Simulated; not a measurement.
# BrYO4Mg2, r2SCANh: a self-consistent calculation at fixed positions

Program: an electronic-structure code (development build), plane waves with its own PAW datasets. The cell is a known structure type with other elements put in, at an estimated volume. It was generated, and needn't be a real material.

## Input

Lengths are in Å, energies in eV and positions fractional. Keys for the starting density, mixing and convergence are left out.

```yaml
crystal:
  lattice:
    - [3.525082, 0.0, 0.0]
    - [0.0, 3.525082, 0.0]
    - [0.0, 0.0, 8.333337]
  atoms:
    - { symbol: Br, position: [0.0, 0.0, 0.5] }
    - { symbol: "Y", position: [0.0, 0.0, 0.0] }
    - { symbol: O, position: [0.5, 0.0, 0.85] }
    - { symbol: O, position: [0.0, 0.5, 0.85] }
    - { symbol: O, position: [0.5, 0.0, 0.15] }
    - { symbol: O, position: [0.0, 0.5, 0.15] }
    - { symbol: Mg, position: [0.5, 0.5, 0.728] }
    - { symbol: Mg, position: [0.5, 0.5, 0.272] }
kpoints:
  mp_grid: { grid: [3, 3, 1], shift: [0, 0, 0] }
magnetization:
  spin_polarized: false
scf:
  occupations: { method: fermi_dirac }
hamiltonian:
  pseudopotentials: { kind: paw }
  xc: r2scanh
basis:
  ecutwfc: 500
```

## Result

The hybrid ran on the mesh above. Its free energy and density were then corrected to a 5×5×2 mesh, by adding the change that an r2SCAN run showed between the two meshes.

- Free energy: -12783.8519 eV per cell, -1597.9815 eV per atom (its zero depends on the PAW datasets)
- Valence electrons: 62
- k-points at the start of the run: 3
- Spin: not polarised

Electrons near each atom are the smooth valence density's integral over a sphere (radii in Å: Br 1.40, Y 1.40, O 0.95, Mg 1.40). The spheres may overlap, only waves up to 11 Å⁻¹ are summed, and the values aren't ionic charges.

| Atom | Electrons |
|---|---|
| Br 1 | 6.17 |
| Y 2 | 9.62 |
| O 3 | 5.73 |
| O 4 | 5.73 |
| O 5 | 5.73 |
| O 6 | 5.73 |
| Mg 7 | 9.43 |
| Mg 8 | 9.43 |

Long-wave Fourier components of the smooth valence density, as its integral over the cell times exp(-iG·r), in electrons:

| h k l | d, Å | Re | Im |
|---|---|---|---|
| 0 0 1 | 8.333 | 14.7 | 0.00 |
| 0 0 2 | 4.167 | -10.4 | 0.00 |
| 0 1 0 | 3.525 | -4.91 | 0.00 |
| 1 0 0 | 3.525 | -4.91 | 0.00 |
| 0 1 1 | 3.247 | 4.40 | 0.00 |
| 0 1 -1 | 3.247 | 4.40 | 0.00 |
| 1 0 1 | 3.247 | 4.40 | 0.00 |
| 1 0 -1 | 3.247 | 4.40 | 0.00 |
| 0 0 3 | 2.778 | -8.59 | 0.00 |
| 0 1 2 | 2.691 | 20.0 | 0.00 |
| 0 1 -2 | 2.691 | 20.0 | 0.00 |
| 1 0 2 | 2.691 | 20.0 | 0.00 |
| 1 0 -2 | 2.691 | 20.0 | 0.00 |
| 1 1 0 | 2.493 | 3.21 | 0.00 |

This state isn't known to be the ground state.
